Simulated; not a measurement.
# TiGe2, r2SCAN: a self-consistent calculation at fixed positions

Program: an electronic-structure code (development build), plane waves with its own PAW datasets. The cell is a known structure type with other elements put in, then strained and with its atoms displaced. It was generated, and needn't be a real material.

## Input

Lengths are in Å, energies in eV and positions fractional. Keys for the starting density, mixing and convergence are left out.

```yaml
crystal:
  lattice:
    - [3.613536, -0.075419, -0.058906]
    - [-1.872082, 3.193837, -0.054743]
    - [-0.074135, -0.122356, 4.67317]
  atoms:
    - { symbol: Ti, position: [0.013362, 0.954032, 0.942909] }
    - { symbol: Ge, position: [0.275196, 0.604998, 0.426822] }
    - { symbol: Ge, position: [0.633002, 0.287583, 0.648095] }
kpoints:
  mp_grid: { grid: [6, 6, 4], shift: [0.5, 0.5, 0.0] }
magnetization:
  spin_polarized: false
scf:
  occupations: { method: fermi_dirac }
  lower_state_search: "off"
hamiltonian:
  pseudopotentials: { kind: paw }
  xc: r2scan
basis:
  ecutwfc: 500
```

## Result

- Free energy: -11108.6924 eV per cell, -3702.8975 eV per atom (its zero depends on the PAW datasets)
- Energy extrapolated to zero smearing: -11108.6343 eV per cell
- Valence electrons: 40
- k-points at the start of the run: 72
- Spin: not polarised

Electrons near each atom are the smooth valence density's integral over a sphere (radii in Å: Ti 1.40, Ge 1.40). The spheres may overlap, only waves up to 11 Å⁻¹ are summed, and the values aren't ionic charges.

| Atom | Electrons |
|---|---|
| Ti 1 | 10.88 |
| Ge 2 | 13.27 |
| Ge 3 | 13.67 |

Long-wave Fourier components of the smooth valence density, as its integral over the cell times exp(-iG·r), in electrons:

| h k l | d, Å | Re | Im |
|---|---|---|---|
| 0 0 1 | 4.666 | -8.65 | 7.60 |
| 1 -1 0 | 3.192 | -3.42 | -2.34 |
| 0 1 0 | 3.151 | -3.01 | -1.48 |
| 1 0 0 | 3.076 | -0.80 | -3.04 |
| 0 1 -1 | 2.679 | 4.68 | -1.70 |
| 1 -1 -1 | 2.638 | 2.19 | -4.86 |
| 1 0 -1 | 2.636 | 20.0 | 5.33 |
| 1 -1 1 | 2.631 | 22.8 | -4.80 |
| 0 1 1 | 2.548 | 21.6 | 5.55 |
| 1 0 1 | 2.506 | 1.66 | 1.46 |
| 0 0 2 | 2.333 | 6.92 | 2.52 |
| 0 1 -2 | 1.925 | 11.3 | 5.52 |
| 1 0 -2 | 1.910 | -6.58 | -12.5 |
| 1 -1 -2 | 1.886 | 11.5 | 0.29 |

This state isn't known to be the ground state.
